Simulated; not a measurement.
# Li2S2O6F2, PBE: a self-consistent calculation at fixed positions

Program: an electronic-structure code (development build), plane waves with its own PAW datasets. The cell is strained, with displaced atoms. It was generated, and needn't be a real material.

## Input

Lengths are in Å, energies in eV and positions fractional. Keys for the starting density, mixing and convergence are left out.

```yaml
crystal:
  lattice:
    - [4.3585, 3.87572, -0.006942]
    - [4.362103, -3.879758, -0.00045]
    - [0.004311, 0.004242, -5.074701]
  atoms:
    - { symbol: Li, position: [0.193468, 0.803099, 0.001886] }
    - { symbol: Li, position: [0.808393, 0.197307, 0.004556] }
    - { symbol: S, position: [0.289016, 0.292912, 0.726614] }
    - { symbol: S, position: [0.709181, 0.710044, 0.270908] }
    - { symbol: O, position: [0.528469, 0.214707, 0.782939] }
    - { symbol: O, position: [0.785144, 0.470144, 0.227209] }
    - { symbol: O, position: [0.463086, 0.788352, 0.217564] }
    - { symbol: O, position: [0.212407, 0.528719, 0.783964] }
    - { symbol: F, position: [0.274073, 0.269451, 0.415662] }
    - { symbol: F, position: [0.720924, 0.725887, 0.583041] }
    - { symbol: O, position: [0.134826, 0.13262, 0.831371] }
    - { symbol: O, position: [0.867578, 0.867123, 0.174244] }
kpoints:
  mp_grid: { grid: [3, 3, 4], shift: [0.0, 0.0, 0.0] }
magnetization:
  spin_polarized: false
scf:
  occupations: { method: fermi_dirac }
  lower_state_search: "off"
hamiltonian:
  pseudopotentials: { kind: paw }
  xc: pbe
basis:
  ecutwfc: 420
```

## Result

- Free energy: -7235.8730 eV per cell, -602.9894 eV per atom (its zero depends on the PAW datasets)
- Energy extrapolated to zero smearing: -7235.8730 eV per cell
- Valence electrons: 68
- k-points at the start of the run: 19
- Spin: not polarised

Electrons near each atom are the smooth valence density's integral over a sphere (radii in Å: Li 1.40, S 1.32, O 0.95, F 0.96). The spheres may overlap, only waves up to 11 Å⁻¹ are summed, and the values aren't ionic charges.

| Atom | Electrons |
|---|---|
| Li 1 | 3.23 |
| Li 2 | 3.12 |
| S 3 | 10.14 |
| S 4 | 9.96 |
| O 5 | 5.96 |
| O 6 | 5.98 |
| O 7 | 5.91 |
| O 8 | 5.99 |
| F 9 | 6.79 |
| F 10 | 6.80 |
| O 11 | 5.95 |
| O 12 | 5.96 |

Long-wave Fourier components of the smooth valence density, as the integral over the cell of the density times exp(-iG·r), in electrons:

| h k l | d, Å | Re | Im |
|---|---|---|---|
| 0 1 0 | 5.798 | -3.40 | -0.07 |
| 1 0 0 | 5.793 | -3.65 | -0.40 |
| 0 0 1 | 5.075 | 1.81 | -0.29 |
| 1 1 0 | 4.360 | -15.5 | -0.39 |
| 1 -1 0 | 3.878 | 16.9 | -0.14 |
| 1 0 1 | 3.822 | 19.3 | -0.68 |
| 0 1 -1 | 3.819 | -9.58 | 0.19 |
| 0 1 1 | 3.818 | 19.3 | -0.28 |
| 1 0 -1 | 3.813 | -9.48 | -0.34 |
| 1 1 1 | 3.310 | 1.94 | 0.15 |
| 1 1 -1 | 3.304 | 24.2 | 0.71 |
| 1 -1 1 | 3.084 | -10.3 | 0.43 |
| 1 -1 -1 | 3.079 | -9.72 | -0.02 |
| 0 2 0 | 2.899 | -17.1 | -0.02 |

This state isn't known to be the ground state.
